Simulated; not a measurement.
# Rh2Te4, HSE06: a self-consistent calculation at fixed positions

Program: an electronic-structure code (development build), plane waves with its own PAW datasets. The cell is strained, with displaced atoms. It was generated, and needn't be a real material.

## Input

Lengths are in Å, energies in eV and positions fractional. Keys for the starting density, mixing and convergence are left out.

```yaml
crystal:
  lattice:
    - [3.773302, 0.001485, -5.193565]
    - [-1.886985, 3.265358, -0.001174]
    - [3.772212, -0.002886, 5.192775]
  atoms:
    - { symbol: Rh, position: [0.950645, 0.954251, 0.972985], spin: 1.0 }
    - { symbol: Rh, position: [0.490823, 0.935393, 0.474155], spin: 1.0 }
    - { symbol: Te, position: [0.052213, 0.688605, 0.31567], spin: 0.0 }
    - { symbol: Te, position: [0.536258, 0.615257, 0.804964], spin: 0.0 }
    - { symbol: Te, position: [0.427148, 0.321345, 0.216635], spin: 0.0 }
    - { symbol: Te, position: [0.945787, 0.329317, 0.718906], spin: 0.0 }
kpoints:
  mp_grid: { grid: [2, 3, 2], shift: [0, 0, 0] }
magnetization:
  spin_polarized: true
scf:
  occupations: { method: methfessel_paxton, width: 0.2317 }
hamiltonian:
  pseudopotentials: { kind: paw }
  xc: hse06
basis:
  ecutwfc: 420
```

## Result

The hybrid ran on the mesh above. Its free energy and density were then corrected to a 3×6×3 mesh, by adding the change that a PBE run showed between the two meshes.

- Free energy: -40747.5938 eV per cell, -6791.2656 eV per atom (its zero depends on the PAW datasets)
- Valence electrons: 98
- k-points at the start of the run: 8
- Spin: collinear, with every site's spin moment under 0.01 μB

Electrons near each atom are the smooth valence density's integral over a sphere (radii in Å: Rh 1.40, Te 1.40). The spheres may overlap, only waves up to 11 Å⁻¹ are summed, and the values aren't ionic charges.

| Atom | Electrons |
|---|---|
| Rh 1 | 17.00 |
| Rh 2 | 17.05 |
| Te 3 | 14.23 |
| Te 4 | 14.33 |
| Te 5 | 14.45 |
| Te 6 | 14.36 |

Long-wave Fourier components of the smooth valence density, as its integral over the cell times exp(-iG·r), in electrons:

| h k l | d, Å | Re | Im |
|---|---|---|---|
| 1 0 0 | 5.531 | -0.44 | 0.94 |
| 0 0 1 | 5.528 | -0.66 | 0.48 |
| 1 0 -1 | 5.193 | 31.0 | 0.91 |
| 0 1 -1 | 3.546 | -2.96 | 1.06 |
| 1 -1 0 | 3.544 | 3.57 | 2.03 |
| 1 -1 1 | 3.267 | 7.28 | 1.43 |
| 1 0 1 | 3.266 | -2.08 | 8.53 |
| 0 1 0 | 3.265 | 1.22 | 5.95 |
| 2 0 -1 | 3.060 | -1.56 | 3.92 |
| 1 0 -2 | 3.058 | 0.56 | 3.12 |
| 0 1 -2 | 2.766 | 50.2 | 7.98 |
| 2 0 0 | 2.766 | 44.8 | 10.3 |
| 2 -1 0 | 2.765 | -13.4 | -1.18 |
| 1 1 -1 | 2.765 | -10.7 | 0.83 |

This state isn't known to be the ground state.
